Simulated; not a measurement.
# Fe6Ge6Mg, r2SCAN: a self-consistent calculation at fixed positions

Program: an electronic-structure code (development build), plane waves with its own PAW datasets. The cell is a crystal's, with a point defect. It was generated, and needn't be a real material.

## Input

Lengths are in Å, energies in eV and positions fractional. Keys for the starting density, mixing and convergence are left out.

```yaml
crystal:
  lattice:
    - [2.562146, 4.499007, 0.065325]
    - [-2.589194, 4.514623, -0.112652]
    - [0.282578, -0.043384, 8.209888]
  atoms:
    - { symbol: Fe, position: [0.486544, 0.524945, 0.24553] }
    - { symbol: Ge, position: [0.51593, 0.994231, 0.258353] }
    - { symbol: Fe, position: [0.003204, 0.535556, 0.233242] }
    - { symbol: Fe, position: [0.963115, 0.530931, 0.757887] }
    - { symbol: Fe, position: [0.489083, 0.971699, 0.776815] }
    - { symbol: Fe, position: [0.466392, 0.502566, 0.737589] }
    - { symbol: Ge, position: [0.293647, 0.337687, 0.023914] }
    - { symbol: Ge, position: [0.66636, 0.710114, 0.010441] }
    - { symbol: Mg, position: [0.981763, 0.980478, 0.006481] }
    - { symbol: Ge, position: [0.96215, 0.017191, 0.344584] }
    - { symbol: Ge, position: [0.020671, 0.014081, 0.67679] }
    - { symbol: Fe, position: [0.346294, 0.319879, 0.501763] }
    - { symbol: Ge, position: [0.670621, 0.658337, 0.49401] }
kpoints:
  mp_grid: { grid: [4, 4, 3], shift: [0.0, 0.0, 0.0] }
magnetization:
  spin_polarized: false
scf:
  occupations: { method: fermi_dirac }
  lower_state_search: "off"
hamiltonian:
  pseudopotentials: { kind: paw }
  xc: r2scan
basis:
  ecutwfc: 500
```

## Result

- Free energy: -54650.4604 eV per cell, -4203.8816 eV per atom (its zero depends on the PAW datasets)
- Energy extrapolated to zero smearing: -54650.1391 eV per cell
- Valence electrons: 190
- k-points at the start of the run: 26
- Spin: not polarised

Electrons near each atom are the smooth valence density's integral over a sphere (radii in Å: Fe 1.40, Ge 1.40, Mg 1.40). The spheres may overlap, only waves up to 11 Å⁻¹ are summed, and the values aren't ionic charges.

| Atom | Electrons |
|---|---|
| Fe 1 | 15.93 |
| Ge 2 | 13.51 |
| Fe 3 | 16.28 |
| Fe 4 | 15.85 |
| Fe 5 | 15.94 |
| Fe 6 | 15.76 |
| Ge 7 | 13.41 |
| Ge 8 | 13.42 |
| Mg 9 | 8.93 |
| Ge 10 | 12.96 |
| Ge 11 | 12.94 |
| Fe 12 | 15.54 |
| Ge 13 | 13.01 |

Long-wave Fourier components of the smooth valence density, as the integral over the cell of the density times exp(-iG·r), in electrons:

| h k l | d, Å | Re | Im |
|---|---|---|---|
| 0 0 1 | 8.195 | -2.65 | -0.75 |
| 1 1 0 | 4.507 | -22.4 | 4.79 |
| 0 1 0 | 4.477 | -18.7 | 8.33 |
| 1 0 0 | 4.456 | -16.4 | -0.95 |
| 0 0 2 | 4.098 | -32.9 | -2.15 |
| 0 1 -1 | 4.041 | 0.05 | 3.74 |
| 1 0 1 | 4.008 | 5.54 | -0.14 |
| 1 1 -1 | 3.966 | -18.7 | 0.50 |
| 1 1 1 | 3.932 | -3.31 | 0.20 |
| 1 0 -1 | 3.828 | -1.13 | 0.64 |
| 0 1 1 | 3.826 | 0.12 | 9.93 |
| 0 1 -2 | 3.126 | 6.91 | -19.2 |
| 1 0 2 | 3.102 | -6.53 | -2.17 |
| 1 1 -2 | 3.047 | -7.36 | 4.84 |

This state isn't known to be the ground state. Spin polarisation was switched off, and a magnetic state may lie much lower.
